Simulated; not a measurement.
# O3Ga2Au2, r2SCAN: a self-consistent calculation at fixed positions

Program: an electronic-structure code (development build), plane waves with its own PAW datasets. The cell is a crystal's, with a point defect. It was generated, and needn't be a real material.

## Input

Lengths are in Å, energies in eV and positions fractional. Keys for the starting density, mixing and convergence are left out.

```yaml
crystal:
  lattice:
    - [3.063186, -0.000815, -0.021189]
    - [-1.532299, 2.641078, 0.014435]
    - [-0.086935, 0.018193, 12.622964]
  atoms:
    - { symbol: O, position: [0.640437, 0.336435, 0.581013] }
    - { symbol: O, position: [0.350255, 0.649071, 0.422629] }
    - { symbol: O, position: [0.677115, 0.284439, 0.913513] }
    - { symbol: Ga, position: [0.993262, 0.952327, 0.013368] }
    - { symbol: Ga, position: [0.002993, 0.023493, 0.497589] }
    - { symbol: Au, position: [0.331878, 0.697965, 0.259583] }
    - { symbol: Au, position: [0.667834, 0.271832, 0.753143] }
kpoints:
  mp_grid: { grid: [7, 7, 2], shift: [0.5, 0.0, 0.0] }
magnetization:
  spin_polarized: false
scf:
  occupations: { method: methfessel_paxton, width: 0.0538 }
  lower_state_search: "off"
hamiltonian:
  pseudopotentials: { kind: paw }
  xc: r2scan
total_charge: 1
basis:
  ecutwfc: 500
```

## Result

- Free energy: -35621.9667 eV per cell, -5088.8524 eV per atom (its zero depends on the PAW datasets)
- Energy extrapolated to zero smearing: -35621.9667 eV per cell
- Valence electrons: 81
- k-points at the start of the run: 50
- Spin: not polarised

Electrons near each atom are the smooth valence density's integral over a sphere (radii in Å: O 0.95, Ga 1.40, Au 1.40). The spheres may overlap, only waves up to 11 Å⁻¹ are summed, and the values aren't ionic charges.

| Atom | Electrons |
|---|---|
| O 1 | 5.66 |
| O 2 | 5.73 |
| O 3 | 5.61 |
| Ga 4 | 11.69 |
| Ga 5 | 12.61 |
| Au 6 | 17.57 |
| Au 7 | 17.65 |

Long-wave Fourier components of the smooth valence density, as its integral over the cell times exp(-iG·r), in electrons:

| h k l | d, Å | Re | Im |
|---|---|---|---|
| 0 0 1 | 12.622 | -6.14 | 1.96 |
| 0 0 2 | 6.311 | -1.64 | 5.90 |
| 0 0 3 | 4.207 | 0.29 | 2.01 |
| 0 0 4 | 3.155 | 35.6 | -2.44 |
| 1 -1 0 | 2.650 | -4.31 | -2.09 |
| 1 0 0 | 2.649 | -0.14 | 3.60 |
| 0 1 0 | 2.641 | 6.21 | -3.27 |
| 1 -1 -1 | 2.601 | -18.8 | -2.20 |
| 1 0 -1 | 2.598 | 25.3 | 6.31 |
| 1 0 1 | 2.587 | -19.3 | 2.54 |
| 1 -1 1 | 2.587 | 17.8 | -9.69 |
| 0 1 1 | 2.586 | 27.8 | 0.43 |
| 0 1 -1 | 2.583 | -21.7 | -1.00 |
| 0 0 5 | 2.524 | -0.05 | -2.28 |

This state isn't known to be the ground state.
